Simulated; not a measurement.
# CeReO6Ba2, a composed functional: a self-consistent calculation at fixed positions

Program: an electronic-structure code (development build), plane waves with its own PAW datasets. The cell is a slab in vacuum. It was generated, and needn't be a real material.

## Input

Lengths are in Å, energies in eV and positions fractional. Keys for the starting density, mixing and convergence are left out.

```yaml
crystal:
  lattice:
    - [10.277202, 0.0, 0.0]
    - [-1.610974, -5.837871, 0.0]
    - [0.0, 0.0, 19.05295]
  atoms:
    - { symbol: Ce, position: [0.10889, 0.701985, 0.55387486], spin: 1.0 }
    - { symbol: Re, position: [0.828377, 0.11165, 0.49108218], spin: 2.0 }
    - { symbol: O, position: [0.188506, 0.770066, 0.45015311] }
    - { symbol: O, position: [0.690121, 0.289437, 0.45124946] }
    - { symbol: O, position: [0.473171, 0.396155, 0.51252545] }
    - { symbol: O, position: [0.949659, 0.890876, 0.52454849] }
    - { symbol: O, position: [0.952029, 0.393778, 0.51723864] }
    - { symbol: O, position: [0.689141, 0.80651, 0.44612514] }
    - { symbol: Ba, position: [0.187236, 0.305111, 0.45149286] }
    - { symbol: Ba, position: [0.480162, 0.896644, 0.51893634] }
kpoints:
  mp_grid: { grid: [2, 3, 1], shift: [0.0, 0.0, 0.0] }
magnetization:
  spin_polarized: true
scf:
  occupations: { method: fermi_dirac, width: 0.0474 }
hamiltonian:
  pseudopotentials: { kind: paw }
  xc: { exchange: { rpbe: 0.52, b88: 0.48 }, correlation: lyp }
efield:
  axis: 3
  dipole_correction: true
basis:
  ecutwfc: 420
```

## Result

- Free energy: -32805.5475 eV per cell, -3280.5548 eV per atom (its zero depends on the PAW datasets)
- Energy extrapolated to zero smearing: -32805.5322 eV per cell
- Valence electrons: 83
- k-points at the start of the run: 4
- Spin: collinear
- Total spin moment of the cell: about 1.0 μB

Electrons near each atom are the smooth valence density's integral over a sphere (radii in Å: Ce 1.40, Re 1.40, O 0.95, Ba 1.40). The spheres may overlap, only waves up to 11 Å⁻¹ are summed, and the values aren't ionic charges. The spin moments are the program's own, from other spheres that don't overlap.

| Atom | Electrons | Spin moment, μB |
|---|---|---|
| Ce 1 | 9.55 | 0.82 |
| Re 2 | 13.32 | 0.12 |
| O 3 | 5.56 | -0.02 |
| O 4 | 5.34 | -0.09 |
| O 5 | 5.33 | -0.40 |
| O 6 | 5.53 | 0.00 |
| O 7 | 5.69 | -0.01 |
| O 8 | 5.38 | -0.05 |
| Ba 9 | 7.30 | 0.02 |
| Ba 10 | 7.29 | 0.01 |

Long-wave Fourier components of the smooth valence density, as its integral over the cell times exp(-iG·r), in electrons:

| h k l | d, Å | Re | Im |
|---|---|---|---|
| 0 0 1 | 19.053 | -79.4 | -2.47 |
| 1 0 0 | 9.907 | 12.6 | 5.03 |
| 0 0 2 | 9.527 | 69.5 | 4.56 |
| 1 0 1 | 8.790 | -9.84 | -3.40 |
| 1 0 -1 | 8.790 | -14.1 | -7.47 |
| 1 0 2 | 6.867 | 6.30 | 2.80 |
| 1 0 -2 | 6.867 | 14.0 | 10.1 |
| 0 0 3 | 6.351 | -55.3 | -5.90 |
| 0 1 0 | 5.838 | 6.47 | 0.33 |
| 1 -1 0 | 5.742 | -10.8 | 10.0 |
| 0 1 1 | 5.582 | -9.78 | -0.49 |
| 0 1 -1 | 5.582 | -3.08 | 0.92 |
| 1 -1 1 | 5.498 | 13.0 | -11.9 |
| 1 -1 -1 | 5.498 | 7.41 | -7.91 |

This state isn't known to be the ground state. An open f shell has many self-consistent states, and a run often ends in a higher one.
